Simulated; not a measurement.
# Co2Ir2Tb, r2SCAN: a self-consistent calculation at fixed positions

Program: an electronic-structure code (development build), plane waves with its own PAW datasets. The cell is a known structure type with other elements put in, then strained and with its atoms displaced. It was generated, and needn't be a real material.

## Input

Lengths are in Å, energies in eV and positions fractional. Keys for the starting density, mixing and convergence are left out.

```yaml
crystal:
  lattice:
    - [0.05048, 3.898564, -0.084542]
    - [3.978904, 0.05048, -0.00537]
    - [2.021298, 2.078525, -4.995142]
  atoms:
    - { symbol: Co, position: [0.371291, 0.360757, 0.256387] }
    - { symbol: Co, position: [0.627785, 0.618749, 0.745245] }
    - { symbol: Ir, position: [0.766715, 0.248897, 0.49275] }
    - { symbol: Ir, position: [0.245065, 0.757267, 0.508278] }
    - { symbol: Tb, position: [0.994931, 0.006649, 5.4e-05] }
kpoints:
  mp_grid: { grid: [5, 5, 4], shift: [0.0, 0.0, 0.5] }
magnetization:
  spin_polarized: false
scf:
  occupations: { method: gaussian, width: 0.075 }
  lower_state_search: standard
hamiltonian:
  pseudopotentials: { kind: paw }
  xc: r2scan
basis:
  ecutwfc: 500
```

## Result

- Free energy: -44110.8849 eV per cell, -8822.1770 eV per atom (its zero depends on the PAW datasets)
- Energy extrapolated to zero smearing: -44110.8754 eV per cell
- Valence electrons: 87
- k-points at the start of the run: 50
- Spin: not polarised

Electrons near each atom are the smooth valence density's integral over a sphere (radii in Å: Co 1.39, Ir 1.40, Tb 1.40). The spheres may overlap, only waves up to 11 Å⁻¹ are summed, and the values aren't ionic charges.

| Atom | Electrons |
|---|---|
| Co 1 | 17.60 |
| Co 2 | 17.54 |
| Ir 3 | 16.41 |
| Ir 4 | 16.41 |
| Tb 5 | 16.84 |

Long-wave Fourier components of the smooth valence density, as its integral over the cell times exp(-iG·r), in electrons:

| h k l | d, Å | Re | Im |
|---|---|---|---|
| 0 0 1 | 4.947 | -13.2 | 0.09 |
| 0 1 1 | 3.693 | -7.82 | -1.68 |
| 0 1 0 | 3.688 | -5.11 | -1.80 |
| 1 0 1 | 3.678 | -6.43 | 0.48 |
| 1 0 0 | 3.573 | -4.31 | 0.30 |
| 1 1 1 | 2.819 | 16.7 | 2.54 |
| 1 -1 0 | 2.748 | 16.6 | -0.37 |
| 1 0 2 | 2.571 | 26.8 | 0.20 |
| 0 1 2 | 2.541 | 29.0 | 0.43 |
| 0 1 -1 | 2.537 | 27.5 | 0.76 |
| 1 1 2 | 2.484 | 25.2 | -1.14 |
| 0 0 2 | 2.473 | 3.01 | 0.13 |
| 1 0 -1 | 2.466 | 24.7 | 0.50 |
| 1 -1 1 | 2.432 | 24.2 | 0.44 |

This state isn't known to be the ground state.
